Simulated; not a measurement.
# Ag4O4, a composed functional: a self-consistent calculation at fixed positions

Program: an electronic-structure code (development build), plane waves with its own PAW datasets. The cell is strained, with displaced atoms. It was generated, and needn't be a real material.

## Input

Lengths are in Å, energies in eV and positions fractional. Keys for the starting density, mixing and convergence are left out.

```yaml
crystal:
  lattice:
    - [5.748326, -0.170106, -0.073453]
    - [-0.101098, 3.489595, 0.058626]
    - [-1.688886, 0.13637, 5.410461]
  atoms:
    - { symbol: Ag, position: [0.026056, 0.987339, 0.042119] }
    - { symbol: Ag, position: [0.015055, 0.489879, 0.509717] }
    - { symbol: Ag, position: [0.53027, 0.028409, 0.517536] }
    - { symbol: Ag, position: [0.491695, 0.472692, 0.041675] }
    - { symbol: O, position: [0.283537, 0.364637, 0.216993] }
    - { symbol: O, position: [0.673234, 0.848762, 0.236722] }
    - { symbol: O, position: [0.703561, 0.6812, 0.752366] }
    - { symbol: O, position: [0.286083, 0.187201, 0.755282] }
kpoints:
  mp_grid: { grid: [4, 5, 4], shift: [0.0, 0.5, 0.0] }
magnetization:
  spin_polarized: false
scf:
  occupations: { method: fermi_dirac }
  lower_state_search: "off"
hamiltonian:
  pseudopotentials: { kind: paw }
  xc: { exchange: { rpbe: 0.54, pbe: 0.46 }, correlation: vwn5 }
basis:
  ecutwfc: 420
```

## Result

- Free energy: -32887.8205 eV per cell, -4110.9776 eV per atom (its zero depends on the PAW datasets)
- Energy extrapolated to zero smearing: -32887.7895 eV per cell
- Valence electrons: 100
- k-points at the start of the run: 42
- Spin: not polarised

Electrons near each atom are the smooth valence density's integral over a sphere (radii in Å: Ag 1.40, O 0.95). The spheres may overlap, only waves up to 11 Å⁻¹ are summed, and the values aren't ionic charges.

| Atom | Electrons |
|---|---|
| Ag 1 | 18.10 |
| Ag 2 | 17.99 |
| Ag 3 | 18.35 |
| Ag 4 | 19.02 |
| O 5 | 5.77 |
| O 6 | 5.68 |
| O 7 | 5.63 |
| O 8 | 5.63 |

Long-wave Fourier components of the smooth valence density, as its integral over the cell times exp(-iG·r), in electrons:

| h k l | d, Å | Re | Im |
|---|---|---|---|
| 1 0 0 | 5.461 | -6.34 | -2.60 |
| 0 0 1 | 5.386 | 0.80 | -5.54 |
| 1 0 -1 | 4.612 | 0.45 | -5.54 |
| 0 1 0 | 3.484 | -0.51 | -4.31 |
| 1 0 1 | 3.352 | -2.04 | -4.71 |
| 1 -1 0 | 3.000 | 13.4 | 0.54 |
| 0 1 1 | 2.969 | 0.73 | 2.05 |
| 0 1 -1 | 2.883 | -0.07 | 0.86 |
| 1 1 0 | 2.878 | -13.8 | 6.91 |
| 1 -1 -1 | 2.873 | 40.5 | 0.50 |
| 2 0 -1 | 2.810 | -0.14 | 9.50 |
| 1 0 -2 | 2.780 | 7.04 | -2.62 |
| 2 0 0 | 2.731 | 31.7 | -11.3 |
| 1 1 -1 | 2.695 | 36.1 | 6.19 |

This state isn't known to be the ground state.
